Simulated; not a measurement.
# P3HK4Pd2, r2SCAN: a self-consistent calculation at fixed positions

Program: an electronic-structure code (development build), plane waves with its own PAW datasets. The cell is a crystal's, with a point defect. It was generated, and needn't be a real material.

## Input

Lengths are in Å, energies in eV and positions fractional. Keys for the starting density, mixing and convergence are left out.

```yaml
crystal:
  lattice:
    - [6.271204, -0.053242, -0.129207]
    - [3.193821, -6.938896, -0.076556]
    - [0.119956, -0.010148, -5.807546]
  atoms:
    - { symbol: P, position: [0.316265, 0.77026, 0.735889] }
    - { symbol: P, position: [0.72118, 0.224613, 0.250501] }
    - { symbol: H, position: [0.058148, 0.218371, 0.244627] }
    - { symbol: P, position: [0.952402, 0.77962, 0.736421] }
    - { symbol: K, position: [0.437505, 0.17891, 0.762144] }
    - { symbol: K, position: [0.54956, 0.83412, 0.302349] }
    - { symbol: Pd, position: [0.015997, 0.004687, 0.991788] }
    - { symbol: Pd, position: [0.036205, 0.983558, 0.483912] }
    - { symbol: K, position: [0.732202, 0.569576, 0.768602] }
    - { symbol: K, position: [0.288812, 0.430725, 0.236365] }
kpoints:
  mp_grid: { grid: [3, 3, 3], shift: [0.0, 0.0, 0.0] }
magnetization:
  spin_polarized: false
scf:
  occupations: { method: fermi_dirac }
  lower_state_search: "off"
hamiltonian:
  pseudopotentials: { kind: paw }
  xc: r2scan
total_charge: 1
basis:
  ecutwfc: 500
```

## Result

- Free energy: -22441.2241 eV per cell, -2244.1224 eV per atom (its zero depends on the PAW datasets)
- Energy extrapolated to zero smearing: -22441.1403 eV per cell
- Valence electrons: 87
- k-points at the start of the run: 14
- Spin: not polarised

Electrons near each atom are the smooth valence density's integral over a sphere (radii in Å: P 1.39, H 0.66, K 1.40, Pd 1.40). The spheres may overlap, only waves up to 11 Å⁻¹ are summed, and the values aren't ionic charges.

| Atom | Electrons |
|---|---|
| P 1 | 4.75 |
| P 2 | 4.43 |
| H 3 | 0.53 |
| P 4 | 4.66 |
| K 5 | 7.81 |
| K 6 | 7.84 |
| Pd 7 | 17.30 |
| Pd 8 | 17.39 |
| K 9 | 8.08 |
| K 10 | 7.93 |

Long-wave Fourier components of the smooth valence density, as its integral over the cell times exp(-iG·r), in electrons:

| h k l | d, Å | Re | Im |
|---|---|---|---|
| 0 1 0 | 6.912 | 28.3 | 4.18 |
| 0 0 1 | 5.804 | -0.93 | 2.50 |
| 1 1 0 | 5.744 | 23.4 | -1.54 |
| 1 0 0 | 5.672 | 17.0 | -4.31 |
| 0 1 1 | 4.451 | -6.35 | -5.44 |
| 0 1 -1 | 4.438 | 2.33 | -3.99 |
| 1 1 1 | 4.165 | 3.49 | -0.95 |
| 1 0 1 | 4.132 | -2.40 | 2.75 |
| 1 1 -1 | 4.005 | -2.16 | 3.47 |
| 1 0 -1 | 3.985 | 5.51 | -0.08 |
| 1 2 0 | 3.742 | 36.6 | -3.19 |
| 1 -1 0 | 3.683 | 27.6 | -6.86 |
| 0 2 0 | 3.456 | 19.1 | 2.81 |
| 1 2 1 | 3.185 | -20.9 | -0.20 |

This state isn't known to be the ground state.
